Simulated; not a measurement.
# Fe2O4H4BSc2C2, a composed functional: a self-consistent calculation at fixed positions

Program: an electronic-structure code (development build), plane waves with its own PAW datasets. The cell is a stack of two films. It was generated, and needn't be a real material.

## Input

Lengths are in Å, energies in eV and positions fractional. Keys for the starting density, mixing and convergence are left out.

```yaml
crystal:
  lattice:
    - [6.155109, -0.008923, -0.016441]
    - [0.470096, 3.547765, -0.005634]
    - [-0.018036, -0.008326, 6.781364]
  atoms:
    - { symbol: Fe, position: [0.420538, 0.295232, 0.261628] }
    - { symbol: Fe, position: [0.124904, 0.809661, 0.070982] }
    - { symbol: O, position: [0.184667, 0.299215, 0.053849] }
    - { symbol: O, position: [0.367744, 0.796928, 0.27278] }
    - { symbol: O, position: [0.69277, 0.300071, 0.45683] }
    - { symbol: O, position: [0.960735, 0.809498, 0.382446] }
    - { symbol: H, position: [0.815704, 0.1829, 0.424869] }
    - { symbol: H, position: [0.839818, 0.675292, 0.417077] }
    - { symbol: H, position: [0.841051, 0.928249, 0.416717] }
    - { symbol: H, position: [0.818469, 0.432227, 0.423434] }
    - { symbol: B, position: [0.474594, 0.162035, 0.748292] }
    - { symbol: Sc, position: [0.834887, 0.477262, 0.886228] }
    - { symbol: Sc, position: [0.097955, 0.836131, 0.605938] }
    - { symbol: C, position: [0.217168, 0.281546, 0.80416] }
    - { symbol: C, position: [0.72584, 0.028222, 0.694378] }
kpoints:
  mp_grid: { grid: [3, 5, 3], shift: [0.0, 0.5, 0.0] }
magnetization:
  spin_polarized: false
scf:
  occupations: { method: methfessel_paxton, width: 0.0647 }
  lower_state_search: "off"
hamiltonian:
  pseudopotentials: { kind: paw }
  xc: { exchange: rpbe, correlation: lyp }
basis:
  ecutwfc: 420
```

## Result

- Free energy: -16238.2543 eV per cell, -1082.5503 eV per atom (its zero depends on the PAW datasets)
- Energy extrapolated to zero smearing: -16238.2541 eV per cell
- Valence electrons: 93
- k-points at the start of the run: 23
- Spin: not polarised

Electrons near each atom are the smooth valence density's integral over a sphere (radii in Å: Fe 1.40, O 0.95, H 0.66, B 1.15, Sc 1.40, C 1.06). The spheres may overlap, only waves up to 11 Å⁻¹ are summed, and the values aren't ionic charges.

| Atom | Electrons |
|---|---|
| Fe 1 | 16.37 |
| Fe 2 | 16.44 |
| O 3 | 5.80 |
| O 4 | 5.74 |
| O 5 | 6.18 |
| O 6 | 6.38 |
| H 7 | 1.68 |
| H 8 | 1.26 |
| H 9 | 1.70 |
| H 10 | 1.24 |
| B 11 | 2.99 |
| Sc 12 | 9.68 |
| Sc 13 | 10.46 |
| C 14 | 3.81 |
| C 15 | 3.87 |

Long-wave Fourier components of the smooth valence density, as its integral over the cell times exp(-iG·r), in electrons:

| h k l | d, Å | Re | Im |
|---|---|---|---|
| 0 0 1 | 6.781 | 3.91 | -13.9 |
| 1 0 0 | 6.103 | 11.1 | -14.7 |
| 1 0 -1 | 4.548 | 21.4 | -25.2 |
| 1 0 1 | 4.525 | -6.98 | -0.79 |
| 0 1 0 | 3.548 | 1.12 | 0.28 |
| 0 0 2 | 3.391 | -2.84 | -0.28 |
| 1 1 0 | 3.257 | 11.7 | 17.2 |
| 0 1 -1 | 3.147 | -4.80 | 0.92 |
| 0 1 1 | 3.141 | -6.57 | 1.63 |
| 2 0 0 | 3.051 | -1.79 | -1.17 |
| 1 0 -2 | 2.970 | 39.4 | 11.8 |
| 1 0 2 | 2.958 | 3.88 | -1.54 |
| 1 1 -1 | 2.942 | -17.6 | -1.65 |
| 1 1 1 | 2.930 | 4.74 | -12.3 |

This state isn't known to be the ground state.
